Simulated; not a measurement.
# Pr4Sn2Se10, r2SCAN: a self-consistent calculation at fixed positions

Program: an electronic-structure code (development build), plane waves with its own PAW datasets. The cell is a known structure type with other elements put in, at an estimated volume. It was generated, and needn't be a real material.

## Input

Lengths are in Å, energies in eV and positions fractional. Keys for the starting density, mixing and convergence are left out.

```yaml
crystal:
  lattice:
    - [8.075496, 0.0, 0.0]
    - [0.0, 11.581642, 0.0]
    - [0.0, 0.0, 4.075391]
  atoms:
    - { symbol: Pr, position: [0.4336, 0.16937, 0.5] }
    - { symbol: Pr, position: [0.5664, 0.83063, 0.5] }
    - { symbol: Pr, position: [0.9336, 0.33063, 0.5] }
    - { symbol: Pr, position: [0.0664, 0.66937, 0.5] }
    - { symbol: Sn, position: [0.0, 0.0, 0.0] }
    - { symbol: Sn, position: [0.5, 0.5, 0.0] }
    - { symbol: Se, position: [0.81432, 0.07439, 0.5] }
    - { symbol: Se, position: [0.18568, 0.92561, 0.5] }
    - { symbol: Se, position: [0.31432, 0.42561, 0.5] }
    - { symbol: Se, position: [0.68568, 0.57439, 0.5] }
    - { symbol: Se, position: [0.15009, 0.2012, 0.0] }
    - { symbol: Se, position: [0.84991, 0.7988, 0.0] }
    - { symbol: Se, position: [0.65009, 0.2988, 0.0] }
    - { symbol: Se, position: [0.34991, 0.7012, 0.0] }
    - { symbol: Se, position: [0.5, 0.0, 0.0] }
    - { symbol: Se, position: [0.0, 0.5, 0.0] }
kpoints:
  mp_grid: { grid: [3, 2, 5], shift: [0.5, 0.5, 0.0] }
magnetization:
  spin_polarized: false
scf:
  occupations: { method: fermi_dirac }
  lower_state_search: standard
hamiltonian:
  pseudopotentials: { kind: paw }
  xc: r2scan
total_charge: -1
basis:
  ecutwfc: 500
```

## Result

- Free energy: -94660.0574 eV per cell, -5916.2536 eV per atom (its zero depends on the PAW datasets)
- Energy extrapolated to zero smearing: -94659.3609 eV per cell
- Valence electrons: 241
- k-points at the start of the run: 15 (the crystal's symmetry wasn't imposed)
- Spin: not polarised

Electrons near each atom are the smooth valence density's integral over a sphere (radii in Å: Pr 1.40, Sn 1.40, Se 1.40). The spheres may overlap, only waves up to 11 Å⁻¹ are summed, and the values aren't ionic charges.

| Atom | Electrons |
|---|---|
| Pr 1 | 10.40 |
| Pr 2 | 10.40 |
| Pr 3 | 10.40 |
| Pr 4 | 10.40 |
| Sn 5 | 12.32 |
| Sn 6 | 12.32 |
| Se 7 | 15.17 |
| Se 8 | 15.17 |
| Se 9 | 15.17 |
| Se 10 | 15.17 |
| Se 11 | 15.21 |
| Se 12 | 15.21 |
| Se 13 | 15.21 |
| Se 14 | 15.21 |
| Se 15 | 15.28 |
| Se 16 | 15.28 |

Long-wave Fourier components of the smooth valence density, as its integral over the cell times exp(-iG·r), in electrons:

| h k l | d, Å | Re | Im |
|---|---|---|---|
| 1 1 0 | 6.624 | 7.21 | 0.00 |
| 1 -1 0 | 6.624 | 7.21 | 0.00 |
| 0 2 0 | 5.791 | 18.2 | 0.00 |
| 1 2 0 | 4.706 | 2.75 | 0.00 |
| 1 -2 0 | 4.706 | -2.75 | 0.00 |
| 0 0 1 | 4.075 | 14.5 | 0.00 |
| 2 0 0 | 4.038 | 15.4 | 0.00 |
| 2 1 0 | 3.813 | -9.89 | 0.00 |
| 2 -1 0 | 3.813 | 9.89 | 0.00 |
| 1 3 0 | 3.483 | -0.47 | 0.00 |
| 1 -3 0 | 3.483 | -0.47 | 0.00 |
| 1 1 1 | 3.471 | -2.27 | 0.00 |
| 1 1 -1 | 3.471 | -2.27 | 0.00 |
| 1 -1 1 | 3.471 | -2.27 | 0.00 |

This state isn't known to be the ground state.
